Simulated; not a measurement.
# AlSm2Pt, PBE: a self-consistent calculation at fixed positions

Program: an electronic-structure code (development build), plane waves with its own PAW datasets. The cell is disordered. It was generated, and needn't be a real material.

## Input

Lengths are in Å, energies in eV and positions fractional. Keys for the starting density, mixing and convergence are left out.

```yaml
crystal:
  lattice:
    - [4.737165, 0.50096, -0.08788]
    - [-0.006774, 5.085278, -0.881132]
    - [-1.123762, 0.031859, 4.18529]
  atoms:
    - { symbol: Al, position: [0.177455, 0.342885, 0.562854] }
    - { symbol: Sm, position: [0.988359, 0.877644, 0.737643] }
    - { symbol: Sm, position: [0.569634, 0.208768, 0.15723] }
    - { symbol: Pt, position: [0.397535, 0.74742, 0.346995] }
kpoints:
  mp_grid: { grid: [4, 4, 4], shift: [0.5, 0.5, 0.5] }
magnetization:
  spin_polarized: false
scf:
  occupations: { method: fermi_dirac }
  lower_state_search: "off"
hamiltonian:
  pseudopotentials: { kind: paw }
  xc: pbe
basis:
  ecutwfc: 420
```

## Result

- Free energy: -29541.6806 eV per cell, -7385.4201 eV per atom (its zero depends on the PAW datasets)
- Energy extrapolated to zero smearing: -29540.9598 eV per cell
- Valence electrons: 53
- k-points at the start of the run: 32
- Spin: not polarised

Electrons near each atom are the smooth valence density's integral over a sphere (radii in Å: Al 1.40, Sm 1.40, Pt 1.40). The spheres may overlap, only waves up to 11 Å⁻¹ are summed, and the values aren't ionic charges.

| Atom | Electrons |
|---|---|
| Al 1 | 2.11 |
| Sm 2 | 13.84 |
| Sm 3 | 13.87 |
| Pt 4 | 16.98 |

Long-wave Fourier components of the smooth valence density, as its integral over the cell times exp(-iG·r), in electrons:

| h k l | d, Å | Re | Im |
|---|---|---|---|
| 0 1 0 | 5.086 | 10.9 | 10.2 |
| 1 0 0 | 4.571 | -9.79 | -4.18 |
| 0 0 1 | 4.129 | -3.79 | -8.93 |
| 1 0 -1 | 3.566 | 2.55 | -18.7 |
| 1 1 0 | 3.516 | 15.1 | 7.43 |
| 0 1 -1 | 3.439 | 5.67 | -16.9 |
| 1 -1 0 | 3.294 | -5.36 | -3.11 |
| 1 1 -1 | 3.180 | 3.64 | 10.8 |
| 0 1 1 | 3.014 | -2.87 | -6.53 |
| 1 0 1 | 2.728 | -2.66 | 25.5 |
| 1 -1 -1 | 2.714 | -6.46 | -22.6 |
| 0 2 0 | 2.543 | -15.1 | 3.49 |
| 1 -1 1 | 2.455 | 5.72 | 6.58 |
| 1 1 1 | 2.356 | -7.34 | 6.14 |

This state isn't known to be the ground state.
